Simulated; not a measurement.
# WCl6, PBE with spin-orbit coupling: a self-consistent calculation at fixed positions

Program: an electronic-structure code (development build), plane waves with its own PAW datasets. The cell is strained, with displaced atoms. It was generated, and needn't be a real material.

## Input

Lengths are in Å, energies in eV and positions fractional. Keys for the starting density, mixing and convergence are left out.

```yaml
crystal:
  lattice:
    - [3.039214, 5.086582, 0.043075]
    - [-3.221983, 5.192104, 0.124591]
    - [-3.235507, 1.854279, 5.584558]
  atoms:
    - { symbol: W, position: [0.932132, 0.027253, 0.982784], spin: 1, spin_axis: [-0.48182, 0.27613, 0.83163] }
    - { symbol: Cl, position: [0.353821, 0.852922, 0.204188] }
    - { symbol: Cl, position: [0.787166, 0.105705, 0.289583] }
    - { symbol: Cl, position: [0.112958, 0.553735, 0.23612] }
    - { symbol: Cl, position: [0.57685, 0.126264, 0.792549] }
    - { symbol: Cl, position: [0.246069, 0.879712, 0.759642] }
    - { symbol: Cl, position: [0.910004, 0.460866, 0.758013] }
kpoints:
  mp_grid: { grid: [4, 4, 3], shift: [0.0, 0.5, 0.5] }
magnetization:
  noncollinear: true
  spin_orbit: true
scf:
  occupations: { method: fermi_dirac }
hamiltonian:
  pseudopotentials: { kind: paw_fr }
  xc: pbe
basis:
  ecutwfc: 420
```

## Result

- Free energy: -16890.7127 eV per cell, -2412.9590 eV per atom (its zero depends on the PAW datasets)
- Energy extrapolated to zero smearing: -16890.7060 eV per cell
- Valence electrons: 56
- k-points at the start of the run: 48
- Spin: spinor wavefunctions, with every site's spin moment under 0.01 μB

Electrons near each atom are the smooth valence density's integral over a sphere (radii in Å: W 1.40, Cl 1.28). The spheres may overlap, only waves up to 11 Å⁻¹ are summed, and the values aren't ionic charges.

| Atom | Electrons |
|---|---|
| W 1 | 12.77 |
| Cl 2 | 6.29 |
| Cl 3 | 6.15 |
| Cl 4 | 6.34 |
| Cl 5 | 6.33 |
| Cl 6 | 6.17 |
| Cl 7 | 6.26 |

Long-wave Fourier components of the smooth valence density, as its integral over the cell times exp(-iG·r), in electrons:

| h k l | d, Å | Re | Im |
|---|---|---|---|
| 0 0 1 | 5.512 | 13.9 | 1.26 |
| 0 1 1 | 5.216 | 15.2 | 0.81 |
| 1 0 0 | 5.009 | 11.6 | 1.64 |
| 1 1 0 | 4.861 | 11.7 | 2.64 |
| 0 1 0 | 4.457 | 14.5 | -0.29 |
| 1 0 -1 | 4.452 | 9.78 | 2.70 |
| 1 1 1 | 4.426 | 13.4 | -1.29 |
| 0 1 2 | 3.352 | 9.71 | 1.41 |
| 1 0 1 | 3.243 | 3.55 | 0.91 |
| 1 1 -1 | 3.172 | 2.62 | 3.35 |
| 1 -1 -1 | 3.128 | -5.07 | 3.14 |
| 1 2 1 | 3.047 | -2.56 | 1.36 |
| 2 1 0 | 2.961 | -2.26 | 2.94 |
| 1 1 2 | 2.821 | 2.06 | 3.66 |

This state isn't known to be the ground state.
